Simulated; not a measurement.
# Ag2S4Pd2, a composed functional: a self-consistent calculation at fixed positions

Program: an electronic-structure code (development build), plane waves with its own PAW datasets. The cell is a known structure type with other elements put in, at an estimated volume. It was generated, and needn't be a real material.

## Input

Lengths are in Å, energies in eV and positions fractional. Keys for the starting density, mixing and convergence are left out.

```yaml
crystal:
  lattice:
    - [0.0, 5.51867387, 0.0]
    - [5.51867387, 0.0, 0.0]
    - [2.75933743, 2.75933743, -5.30086457]
  atoms:
    - { symbol: Ag, position: [0.0, 0.0, 0.0] }
    - { symbol: Ag, position: [0.75, 0.25, 0.5] }
    - { symbol: S, position: [0.375, 0.3794, 0.75] }
    - { symbol: S, position: [0.6206, 0.125, 0.25] }
    - { symbol: S, position: [0.875, 0.8706, 0.75] }
    - { symbol: S, position: [0.1294, 0.625, 0.25] }
    - { symbol: Pd, position: [0.5, 0.5, 0.0] }
    - { symbol: Pd, position: [0.25, 0.75, 0.5] }
kpoints:
  mp_grid: { grid: [4, 4, 4], shift: [0.0, 0.0, 0.0] }
magnetization:
  spin_polarized: false
scf:
  occupations: { method: fermi_dirac, width: 0.0234 }
  lower_state_search: "off"
hamiltonian:
  pseudopotentials: { kind: paw }
  xc: { exchange: r2scan, correlation: pbe }
basis:
  ecutwfc: 500
```

## Result

- Free energy: -32800.7939 eV per cell, -4100.0992 eV per atom (its zero depends on the PAW datasets)
- Energy extrapolated to zero smearing: -32800.7854 eV per cell
- Valence electrons: 98
- k-points at the start of the run: 13
- Spin: not polarised

Electrons near each atom are the smooth valence density's integral over a sphere (radii in Å: Ag 1.40, S 1.32, Pd 1.40). The spheres may overlap, only waves up to 11 Å⁻¹ are summed, and the values aren't ionic charges.

| Atom | Electrons |
|---|---|
| Ag 1 | 18.29 |
| Ag 2 | 18.29 |
| S 3 | 5.52 |
| S 4 | 5.52 |
| S 5 | 5.52 |
| S 6 | 5.52 |
| Pd 7 | 17.37 |
| Pd 8 | 17.37 |

Long-wave Fourier components of the smooth valence density, as its integral over the cell times exp(-iG·r), in electrons:

| h k l | d, Å | Re | Im |
|---|---|---|---|
| 0 1 1 | 4.895 | 0.82 | 0.82 |
| 1 0 1 | 4.895 | 0.82 | -0.82 |
| 0 1 0 | 4.895 | 0.82 | -0.82 |
| 1 0 0 | 4.895 | 0.82 | 0.82 |
| 1 1 2 | 3.143 | 50.0 | -11.1 |
| 1 -1 1 | 3.143 | 50.0 | 11.1 |
| 1 -1 -1 | 3.143 | 50.0 | -11.1 |
| 1 1 0 | 3.143 | 50.0 | 11.1 |
| 0 1 2 | 2.976 | 1.15 | -1.15 |
| 0 1 -1 | 2.976 | 1.15 | 1.15 |
| 1 0 2 | 2.976 | 1.15 | 1.15 |
| 1 0 -1 | 2.976 | 1.15 | -1.15 |
| 0 2 1 | 2.759 | 36.5 | 0.00 |
| 2 0 1 | 2.759 | 36.5 | 0.00 |

This state isn't known to be the ground state.
